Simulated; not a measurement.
# Ba2Pb2, a composed functional: a self-consistent calculation at fixed positions

Program: an electronic-structure code (development build), plane waves with its own PAW datasets. The cell is a known structure type with other elements put in, at an estimated volume. It was generated, and needn't be a real material.

## Input

Lengths are in Å, energies in eV and positions fractional. Keys for the starting density, mixing and convergence are left out.

```yaml
crystal:
  lattice:
    - [5.437559, 0.0, 0.0]
    - [2.71878, -6.420341, 0.0]
    - [0.0, 0.0, -4.622517]
  atoms:
    - { symbol: Ba, position: [0.14, 0.72, 0.75] }
    - { symbol: Ba, position: [0.86, 0.28, 0.25] }
    - { symbol: Pb, position: [0.436, 0.128, 0.75] }
    - { symbol: Pb, position: [0.564, 0.872, 0.25] }
kpoints:
  mp_grid: { grid: [2, 2, 3], shift: [0, 0, 0] }
magnetization:
  spin_polarized: false
scf:
  occupations: { method: fermi_dirac, width: 0.0892 }
hamiltonian:
  pseudopotentials: { kind: paw }
  xc: { exchange: pbe, correlation: pbe, exx: { coeff: 0.268 } }
basis:
  ecutwfc: 420
```

## Result

The hybrid ran on the mesh above. Its free energy and density were then corrected to a 4×3×4 mesh, by adding the change that a PBE run showed between the two meshes.

- Free energy: -35723.6344 eV per cell, -8930.9086 eV per atom (its zero depends on the PAW datasets)
- Valence electrons: 48
- k-points at the start of the run: 6
- Spin: not polarised

Electrons near each atom are the smooth valence density's integral over a sphere (radii in Å: Ba 1.40, Pb 1.40). The spheres may overlap, only waves up to 11 Å⁻¹ are summed, and the values aren't ionic charges.

| Atom | Electrons |
|---|---|
| Ba 1 | 7.34 |
| Ba 2 | 7.34 |
| Pb 3 | 12.19 |
| Pb 4 | 12.19 |

Long-wave Fourier components of the smooth valence density, as its integral over the cell times exp(-iG·r), in electrons:

| h k l | d, Å | Re | Im |
|---|---|---|---|
| 0 1 0 | 6.420 | 14.0 | 0.00 |
| 1 0 0 | 5.007 | -12.0 | 0.00 |
| 1 1 0 | 5.007 | -12.0 | 0.00 |
| 0 1 1 | 3.751 | 4.17 | 0.00 |
| 0 1 -1 | 3.751 | -4.17 | 0.00 |
| 1 0 1 | 3.397 | 13.1 | 0.00 |
| 1 0 -1 | 3.397 | -13.1 | 0.00 |
| 1 1 1 | 3.397 | -13.1 | 0.00 |
| 1 1 -1 | 3.397 | 13.1 | 0.00 |
| 1 2 0 | 3.363 | -13.1 | 0.00 |
| 1 -1 0 | 3.363 | -13.1 | 0.00 |
| 0 2 0 | 3.210 | -8.03 | 0.00 |
| 1 2 1 | 2.720 | -15.1 | 0.00 |
| 1 2 -1 | 2.720 | 15.1 | 0.00 |

This state isn't known to be the ground state.
